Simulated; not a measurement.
# Br7P2, r2SCAN: a self-consistent calculation at fixed positions

Program: an electronic-structure code (development build), plane waves with its own PAW datasets. The cell is a crystal's, with a point defect. It was generated, and needn't be a real material.

## Input

Lengths are in Å, energies in eV and positions fractional. Keys for the starting density, mixing and convergence are left out.

```yaml
crystal:
  lattice:
    - [6.253719, 0.058728, 0.1451]
    - [-0.649694, 6.464766, -0.10972]
    - [-0.572508, -0.92542, 6.258648]
  atoms:
    - { symbol: Br, position: [0.071119, 0.809192, 0.701972] }
    - { symbol: Br, position: [0.699305, 0.075222, 0.811102] }
    - { symbol: Br, position: [0.805683, 0.708604, 0.067057] }
    - { symbol: Br, position: [0.916878, 0.171453, 0.281116] }
    - { symbol: Br, position: [0.296259, 0.918767, 0.198468] }
    - { symbol: Br, position: [0.188948, 0.277546, 0.907507] }
    - { symbol: P, position: [0.496049, 0.51206, 0.504992] }
    - { symbol: Br, position: [0.997716, 0.001421, 0.002299] }
    - { symbol: P, position: [0.842327, 0.403978, 0.669707] }
kpoints:
  mp_grid: { grid: [3, 3, 3], shift: [0.0, 0.5, 0.5] }
magnetization:
  spin_polarized: false
scf:
  occupations: { method: fermi_dirac }
  lower_state_search: "off"
hamiltonian:
  pseudopotentials: { kind: paw }
  xc: r2scan
basis:
  ecutwfc: 500
```

## Result

- Free energy: -21056.5171 eV per cell, -2339.6130 eV per atom (its zero depends on the PAW datasets)
- Energy extrapolated to zero smearing: -21056.4273 eV per cell
- Valence electrons: 59
- k-points at the start of the run: 14
- Spin: not polarised

Electrons near each atom are the smooth valence density's integral over a sphere (radii in Å: Br 1.40, P 1.39). The spheres may overlap, only waves up to 11 Å⁻¹ are summed, and the values aren't ionic charges.

| Atom | Electrons |
|---|---|
| Br 1 | 6.29 |
| Br 2 | 6.21 |
| Br 3 | 6.21 |
| Br 4 | 6.48 |
| Br 5 | 6.15 |
| Br 6 | 6.24 |
| P 7 | 3.85 |
| Br 8 | 7.34 |
| P 9 | 3.99 |

Long-wave Fourier components of the smooth valence density, as the integral over the cell of the density times exp(-iG·r), in electrons:

| h k l | d, Å | Re | Im |
|---|---|---|---|
| 0 1 0 | 6.388 | 10.8 | -1.49 |
| 0 0 1 | 6.256 | 10.7 | 3.83 |
| 1 0 0 | 6.208 | 14.2 | 3.45 |
| 0 1 -1 | 4.876 | 7.46 | 3.41 |
| 1 -1 0 | 4.700 | 5.49 | -1.07 |
| 1 0 -1 | 4.604 | 8.84 | -1.97 |
| 1 1 0 | 4.239 | 6.92 | -2.77 |
| 1 0 1 | 4.233 | 4.10 | 1.13 |
| 0 1 1 | 4.150 | 9.63 | -2.40 |
| 1 -1 1 | 3.860 | 7.34 | -0.85 |
| 1 1 -1 | 3.810 | 2.28 | 2.01 |
| 1 -1 -1 | 3.664 | 4.58 | 1.94 |
| 1 1 1 | 3.270 | -13.0 | -0.37 |
| 0 2 0 | 3.194 | -1.01 | 0.56 |

This state isn't known to be the ground state.
